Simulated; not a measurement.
# CsHgF3, r2SCAN: a self-consistent calculation at fixed positions

Program: an electronic-structure code (development build), plane waves with its own PAW datasets. The cell matches entry 1527533 of the Crystallography Open Database, at 1.025 times its volume per atom.

## Input

Lengths are in Å, energies in eV and positions fractional. Keys for the starting density, mixing and convergence are left out.

```yaml
crystal:
  lattice:
    - [4.607178, 0.0, 0.0]
    - [0.0, 4.607178, 0.0]
    - [0.0, 0.0, 4.607178]
  atoms:
    - { symbol: Cs, position: [0.0, 0.0, 0.0] }
    - { symbol: Hg, position: [0.5, 0.5, 0.5] }
    - { symbol: F, position: [0.0, 0.5, 0.5] }
    - { symbol: F, position: [0.5, 0.0, 0.5] }
    - { symbol: F, position: [0.5, 0.5, 0.0] }
kpoints:
  mp_grid: { grid: [4, 4, 4], shift: [0.0, 0.0, 0.0] }
magnetization:
  spin_polarized: false
scf:
  occupations: { method: fermi_dirac, width: 0.042 }
  lower_state_search: "off"
hamiltonian:
  pseudopotentials: { kind: paw }
  xc: r2scan
basis:
  ecutwfc: 500
```

## Result

- Free energy: -21945.3231 eV per cell, -4389.0646 eV per atom (its zero depends on the PAW datasets)
- Energy extrapolated to zero smearing: -21945.3231 eV per cell
- Valence electrons: 50
- k-points at the start of the run: 10
- Spin: not polarised

Electrons near each atom are the smooth valence density's integral over a sphere (radii in Å: Cs 1.40, Hg 1.40, F 0.96). The spheres may overlap, only waves up to 11 Å⁻¹ are summed, and the values aren't ionic charges.

| Atom | Electrons |
|---|---|
| Cs 1 | 6.68 |
| Hg 2 | 18.35 |
| F 3 | 6.69 |
| F 4 | 6.69 |
| F 5 | 6.69 |

Long-wave Fourier components of the smooth valence density, as its integral over the cell times exp(-iG·r), in electrons:

| h k l | d, Å | Re | Im |
|---|---|---|---|
| 0 0 1 | 4.607 | -17.0 | 0.00 |
| 0 1 0 | 4.607 | -17.0 | 0.00 |
| 1 0 0 | 4.607 | -17.0 | 0.00 |
| 0 1 1 | 3.258 | 11.0 | 0.00 |
| 0 1 -1 | 3.258 | 11.0 | 0.00 |
| 1 0 1 | 3.258 | 11.0 | 0.00 |
| 1 0 -1 | 3.258 | 11.0 | 0.00 |
| 1 1 0 | 3.258 | 11.0 | 0.00 |
| 1 -1 0 | 3.258 | 11.0 | 0.00 |
| 1 1 1 | 2.660 | 6.39 | 0.00 |
| 1 1 -1 | 2.660 | 6.39 | 0.00 |
| 1 -1 1 | 2.660 | 6.39 | 0.00 |
| 1 -1 -1 | 2.660 | 6.39 | 0.00 |
| 0 0 2 | 2.304 | 24.8 | 0.00 |

This state isn't known to be the ground state.
